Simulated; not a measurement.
# Mg2O6MnW, PBE +U: a self-consistent calculation at fixed positions

Program: an electronic-structure code (development build), plane waves with its own PAW datasets. The cell is a known structure type with other elements put in, then strained and with its atoms displaced. It was generated, and needn't be a real material.

## Input

Lengths are in Å, energies in eV and positions fractional. Keys for the starting density, mixing and convergence are left out.

```yaml
crystal:
  lattice:
    - [0.009128, 3.918782, 3.752957]
    - [3.907915, -0.031682, 3.793767]
    - [3.742447, 3.794124, 0.133786]
  atoms:
    - { symbol: Mg, position: [0.213384, 0.267174, 0.251188] }
    - { symbol: Mg, position: [0.743807, 0.758777, 0.782235] }
    - { symbol: O, position: [0.73938, 0.231272, 0.269166] }
    - { symbol: O, position: [0.240046, 0.787204, 0.222479] }
    - { symbol: O, position: [0.207106, 0.774448, 0.81218] }
    - { symbol: O, position: [0.70284, 0.237874, 0.783482] }
    - { symbol: O, position: [0.23417, 0.26753, 0.788065] }
    - { symbol: O, position: [0.758645, 0.767947, 0.211952] }
    - { symbol: Mn, position: [0.973923, 0.010975, 0.975211] }
    - { symbol: W, position: [0.499084, 0.524042, 0.490938] }
kpoints:
  mp_grid: { grid: [4, 4, 4], shift: [0.5, 0.5, 0.0] }
magnetization:
  spin_polarized: true
scf:
  occupations: { method: fermi_dirac }
hamiltonian:
  pseudopotentials: { kind: paw }
  xc: pbe
  hubbard:
    projectors: all-electron-ortho-atomic
    sites: [{ species: Mn, l: d, u: 3.99, j: 0.93 }]
basis:
  ecutwfc: 420
```

## Result

- Free energy: -21533.7725 eV per cell, -2153.3772 eV per atom (its zero depends on the PAW datasets)
- Energy extrapolated to zero smearing: -21533.7401 eV per cell
- Valence electrons: 85
- k-points at the start of the run: 32
- Spin: collinear
- Total spin moment of the cell: about 1.1 μB

Electrons near each atom are the smooth valence density's integral over a sphere (radii in Å: Mg 1.40, O 0.95, Mn 1.40, W 1.40). The spheres may overlap, only waves up to 11 Å⁻¹ are summed, and the values aren't ionic charges. The spin moments are the program's own, from other spheres that don't overlap.

| Atom | Electrons | Spin moment, μB |
|---|---|---|
| Mg 1 | 8.59 | 0.00 |
| Mg 2 | 8.62 | 0.00 |
| O 3 | 5.71 | 0.01 |
| O 4 | 5.68 | -0.03 |
| O 5 | 5.93 | 0.07 |
| O 6 | 5.81 | 0.00 |
| O 7 | 5.76 | 0.00 |
| O 8 | 5.91 | 0.00 |
| Mn 9 | 17.39 | 1.27 |
| W 10 | 13.21 | -0.27 |

Eigenvalues of the Hubbard occupation matrices (spin up; spin down):

- Mn 9 3d: 0.26 0.35 0.95 0.96 0.97; 0.17 0.22 0.23 0.35 0.88

Long-wave Fourier components of the smooth valence density, as its integral over the cell times exp(-iG·r), in electrons:

| h k l | d, Å | Re | Im |
|---|---|---|---|
| 0 1 0 | 4.474 | 5.11 | 0.46 |
| 1 1 1 | 4.430 | -1.48 | 3.83 |
| 1 0 0 | 4.408 | 4.40 | 2.07 |
| 0 0 1 | 4.222 | 9.75 | 0.78 |
| 1 0 1 | 3.869 | 15.1 | 1.50 |
| 0 1 1 | 3.815 | 16.0 | 3.57 |
| 1 1 0 | 3.703 | 14.5 | 2.35 |
| 1 -1 0 | 2.775 | 21.2 | 3.61 |
| 1 2 1 | 2.722 | 21.0 | 1.14 |
| 2 1 1 | 2.710 | 20.1 | 3.40 |
| 1 1 2 | 2.662 | 19.6 | 3.22 |
| 0 1 -1 | 2.641 | 20.7 | 0.16 |
| 1 0 -1 | 2.596 | 20.8 | 0.94 |
| 2 0 1 | 2.354 | -0.88 | 3.23 |

This state isn't known to be the ground state.
